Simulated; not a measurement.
# Rb2S4, HSE06: a self-consistent calculation at fixed positions

Program: an electronic-structure code (development build), plane waves with its own PAW datasets. The cell is a known structure type with other elements put in, at an estimated volume. It was generated, and needn't be a real material.

## Input

Lengths are in Å, energies in eV and positions fractional. Keys for the starting density, mixing and convergence are left out.

```yaml
crystal:
  lattice:
    - [0.0, 4.210491, 4.210491]
    - [4.210491, 0.0, 4.210491]
    - [4.210491, 4.210491, 0.0]
  atoms:
    - { symbol: Rb, position: [0.0, 0.0, 0.0] }
    - { symbol: Rb, position: [0.25, 0.25, 0.25] }
    - { symbol: S, position: [0.625, 0.625, 0.625] }
    - { symbol: S, position: [0.125, 0.625, 0.625] }
    - { symbol: S, position: [0.625, 0.625, 0.125] }
    - { symbol: S, position: [0.625, 0.125, 0.625] }
kpoints:
  mp_grid: { grid: [2, 2, 2], shift: [0, 0, 0] }
magnetization:
  spin_polarized: false
scf:
  occupations: { method: cold, width: 0.0715 }
hamiltonian:
  pseudopotentials: { kind: paw }
  xc: hse06
basis:
  ecutwfc: 420
```

## Result

The hybrid ran on the mesh above. Its free energy and density were then corrected to a 4×4×4 mesh, by adding the change that a PBE run showed between the two meshes.

- Free energy: -10149.1676 eV per cell, -1691.5279 eV per atom (its zero depends on the PAW datasets)
- Valence electrons: 42
- k-points at the start of the run: 3
- Spin: not polarised

Electrons near each atom are the smooth valence density's integral over a sphere (radii in Å: Rb 1.40, S 1.32). The spheres may overlap, only waves up to 11 Å⁻¹ are summed, and the values aren't ionic charges.

| Atom | Electrons |
|---|---|
| Rb 1 | 7.48 |
| Rb 2 | 7.48 |
| S 3 | 4.93 |
| S 4 | 4.93 |
| S 5 | 4.93 |
| S 6 | 4.93 |

Long-wave Fourier components of the smooth valence density, as its integral over the cell times exp(-iG·r), in electrons:

| h k l | d, Å | Re | Im |
|---|---|---|---|
| 0 0 1 | 4.862 | 0.21 | -0.21 |
| 0 1 0 | 4.862 | 0.21 | -0.21 |
| 1 0 0 | 4.862 | 0.21 | -0.21 |
| 1 1 1 | 4.862 | 0.21 | 0.21 |
| 0 1 -1 | 2.977 | 7.95 | 0.00 |
| 1 0 -1 | 2.977 | 7.95 | 0.00 |
| 1 1 2 | 2.977 | 7.95 | 0.00 |
| 1 2 1 | 2.977 | 7.95 | 0.00 |
| 1 -1 0 | 2.977 | 7.95 | 0.00 |
| 2 1 1 | 2.977 | 7.95 | 0.00 |
| 0 1 2 | 2.539 | 5.83 | 5.83 |
| 0 2 1 | 2.539 | 5.83 | 5.83 |
| 1 0 2 | 2.539 | 5.83 | 5.83 |
| 1 2 2 | 2.539 | 5.83 | -5.83 |

This state isn't known to be the ground state.
